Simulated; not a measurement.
# Co, a composed functional: a self-consistent calculation at fixed positions

Program: an electronic-structure code (development build), plane waves with its own PAW datasets. The system is an isolated atom, molecule or cluster in a periodic box.

## Input

Lengths are in Å, energies in eV and positions fractional. Keys for the starting density, mixing and convergence are left out.

```yaml
crystal:
  lattice:
    - [10.722444, 0.0, 0.0]
    - [0.0, 10.722444, 0.0]
    - [0.0, 0.0, 10.722444]
  atoms:
    - { symbol: Co, position: [0.5, 0.5, 0.5], spin: 3.0 }
kpoints:
  mp_grid: { grid: [1, 1, 1], shift: [0.0, 0.0, 0.0] }
magnetization:
  spin_polarized: true
scf:
  occupations: { method: fermi_dirac }
hamiltonian:
  pseudopotentials: { kind: paw }
  xc: { exchange: r2scan, correlation: pbe }
basis:
  ecutwfc: 500
```

## Result

- Free energy: -5126.0282 eV per cell, -5126.0282 eV per atom (its zero depends on the PAW datasets)
- Energy extrapolated to zero smearing: -5126.0242 eV per cell
- Valence electrons: 17
- k-points at the start of the run: 1 (the crystal's symmetry wasn't imposed)
- Spin: collinear
- Total spin moment of the cell: about 3.0 μB

Electrons near each atom are the smooth valence density's integral over a sphere (radii in Å: Co 1.39). The spheres may overlap, only waves up to 11 Å⁻¹ are summed, and the values aren't ionic charges. The spin moments are the program's own, from other spheres that don't overlap.

| Atom | Electrons | Spin moment, μB |
|---|---|---|
| Co 1 | 15.73 | 3.00 |

Long-wave Fourier components of the smooth valence density, as its integral over the cell times exp(-iG·r), in electrons:

| h k l | d, Å | Re | Im |
|---|---|---|---|
| 0 0 1 | 10.722 | -16.5 | 0.00 |
| 0 1 0 | 10.722 | -16.5 | 0.00 |
| 1 0 0 | 10.722 | -16.5 | 0.00 |
| 0 1 1 | 7.582 | 16.0 | 0.00 |
| 0 1 -1 | 7.582 | 16.0 | 0.00 |
| 1 0 1 | 7.582 | 16.0 | 0.00 |
| 1 0 -1 | 7.582 | 16.0 | 0.00 |
| 1 1 0 | 7.582 | 16.0 | 0.00 |
| 1 -1 0 | 7.582 | 16.0 | 0.00 |
| 1 1 1 | 6.191 | -15.7 | 0.00 |
| 1 1 -1 | 6.191 | -15.5 | 0.00 |
| 1 -1 1 | 6.191 | -15.5 | 0.00 |
| 1 -1 -1 | 6.191 | -15.5 | 0.00 |
| 0 0 2 | 5.361 | 15.2 | 0.00 |

This state isn't known to be the ground state.
